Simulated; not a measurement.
# Se4Ho2, r2SCAN: a self-consistent calculation at fixed positions

Program: an electronic-structure code (development build), plane waves with its own PAW datasets. The cell is a known structure type with other elements put in, then strained and with its atoms displaced. It was generated, and needn't be a real material.

## Input

Lengths are in Å, energies in eV and positions fractional. Keys for the starting density, mixing and convergence are left out.

```yaml
crystal:
  lattice:
    - [4.362679, 0.031553, -0.00548]
    - [0.031553, 4.262072, -0.018061]
    - [-0.011058, -0.036442, 8.630537]
  atoms:
    - { symbol: Se, position: [0.04265, 0.029699, 0.023175] }
    - { symbol: Se, position: [0.517434, 0.538966, 0.007224] }
    - { symbol: Se, position: [0.495155, 0.008532, 0.636503] }
    - { symbol: Se, position: [0.003537, 0.486211, 0.396301] }
    - { symbol: Ho, position: [0.518271, 0.000267, 0.269845], spin: 4.0 }
    - { symbol: Ho, position: [0.992763, 0.545835, 0.734261], spin: -4.0 }
kpoints:
  mp_grid: { grid: [4, 4, 2], shift: [0.0, 0.5, 0.5] }
magnetization:
  spin_polarized: true
scf:
  occupations: { method: fermi_dirac }
hamiltonian:
  pseudopotentials: { kind: paw }
  xc: r2scan
basis:
  ecutwfc: 500
```

## Result

- Free energy: -44586.0377 eV per cell, -7431.0063 eV per atom (its zero depends on the PAW datasets)
- Energy extrapolated to zero smearing: -44586.0057 eV per cell
- Valence electrons: 106
- k-points at the start of the run: 16
- Spin: collinear
- Total spin moment of the cell: about 0.0 μB

Electrons near each atom are the smooth valence density's integral over a sphere (radii in Å: Se 1.40, Ho 1.40). The spheres may overlap, only waves up to 11 Å⁻¹ are summed, and the values aren't ionic charges. The spin moments are the program's own, from other spheres that don't overlap.

| Atom | Electrons | Spin moment, μB |
|---|---|---|
| Se 1 | 14.88 | 0.00 |
| Se 2 | 14.87 | 0.00 |
| Se 3 | 15.03 | 0.00 |
| Se 4 | 15.02 | -0.01 |
| Ho 5 | 18.56 | 3.90 |
| Ho 6 | 18.55 | -3.88 |

Long-wave Fourier components of the smooth valence density, as the integral over the cell of the density times exp(-iG·r), in electrons:

| h k l | d, Å | Re | Im |
|---|---|---|---|
| 0 0 1 | 8.630 | 3.70 | -0.56 |
| 1 0 0 | 4.362 | -0.30 | -0.10 |
| 0 0 2 | 4.315 | -4.54 | -4.47 |
| 0 1 0 | 4.262 | 0.87 | 3.49 |
| 1 0 -1 | 3.897 | -2.67 | -14.0 |
| 1 0 1 | 3.889 | -1.14 | 10.5 |
| 0 1 -1 | 3.834 | 6.09 | 15.7 |
| 0 1 1 | 3.808 | -3.38 | -12.4 |
| 1 0 -2 | 3.072 | 4.69 | -17.4 |
| 1 1 0 | 3.071 | -28.6 | -4.32 |
| 1 0 2 | 3.064 | 2.47 | 9.92 |
| 0 1 -2 | 3.045 | -5.96 | 14.5 |
| 1 -1 0 | 3.026 | -26.2 | -2.04 |
| 0 1 2 | 3.019 | -4.35 | -20.9 |

This state isn't known to be the ground state. An open f shell has many self-consistent states, and a run often ends in a higher one.
